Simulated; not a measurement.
# Ir2In2AgMg, a composed functional: a self-consistent calculation at fixed positions

Program: an electronic-structure code (development build), plane waves with its own PAW datasets. The cell is a stack of two films. It was generated, and needn't be a real material.

## Input

Lengths are in Å, energies in eV and positions fractional. Keys for the starting density, mixing and convergence are left out.

```yaml
crystal:
  lattice:
    - [3.207856, 0.089251, 0.030751]
    - [-0.089251, -3.15228, -0.047347]
    - [0.092407, 0.14228, 9.534321]
  atoms:
    - { symbol: Ir, position: [0.085541, 0.865941, 0.266014] }
    - { symbol: Ir, position: [0.080352, 0.869516, 0.565698] }
    - { symbol: In, position: [0.567202, 0.381979, 0.093248] }
    - { symbol: In, position: [0.608446, 0.363972, 0.389278] }
    - { symbol: Ag, position: [0.500358, 0.236356, 0.729127] }
    - { symbol: Mg, position: [0.994122, 0.710269, 0.909708] }
kpoints:
  mp_grid: { grid: [6, 6, 2], shift: [0.0, 0.0, 0.5] }
magnetization:
  spin_polarized: false
scf:
  occupations: { method: fermi_dirac }
  lower_state_search: "off"
hamiltonian:
  pseudopotentials: { kind: paw }
  xc: { exchange: r2scan, correlation: pbe }
basis:
  ecutwfc: 500
```

## Result

- Free energy: -44643.7995 eV per cell, -7440.6332 eV per atom (its zero depends on the PAW datasets)
- Energy extrapolated to zero smearing: -44643.7590 eV per cell
- Valence electrons: 89
- k-points at the start of the run: 36
- Spin: not polarised

Electrons near each atom are the smooth valence density's integral over a sphere (radii in Å: Ir 1.40, In 1.40, Ag 1.40, Mg 1.40). The spheres may overlap, only waves up to 11 Å⁻¹ are summed, and the values aren't ionic charges.

| Atom | Electrons |
|---|---|
| Ir 1 | 16.43 |
| Ir 2 | 16.11 |
| In 3 | 11.81 |
| In 4 | 12.12 |
| Ag 5 | 18.43 |
| Mg 6 | 9.19 |

Long-wave Fourier components of the smooth valence density, as its integral over the cell times exp(-iG·r), in electrons:

| h k l | d, Å | Re | Im |
|---|---|---|---|
| 0 0 1 | 9.530 | -9.90 | -0.95 |
| 0 0 2 | 4.765 | -10.2 | -3.19 |
| 1 0 0 | 3.204 | -0.95 | -1.99 |
| 0 0 3 | 3.177 | 6.25 | 0.41 |
| 0 1 0 | 3.148 | 2.47 | -1.77 |
| 1 0 1 | 3.053 | -1.23 | -2.16 |
| 1 0 -1 | 3.020 | -4.02 | 10.5 |
| 0 1 -1 | 3.015 | -16.4 | -2.41 |
| 0 1 1 | 2.963 | -2.52 | 2.54 |
| 1 0 2 | 2.681 | 4.27 | 8.88 |
| 0 1 -2 | 2.662 | -1.57 | 13.8 |
| 1 0 -2 | 2.637 | 12.4 | -1.87 |
| 0 1 2 | 2.592 | -10.5 | 4.18 |
| 0 0 4 | 2.382 | 1.56 | -2.74 |

This state isn't known to be the ground state.
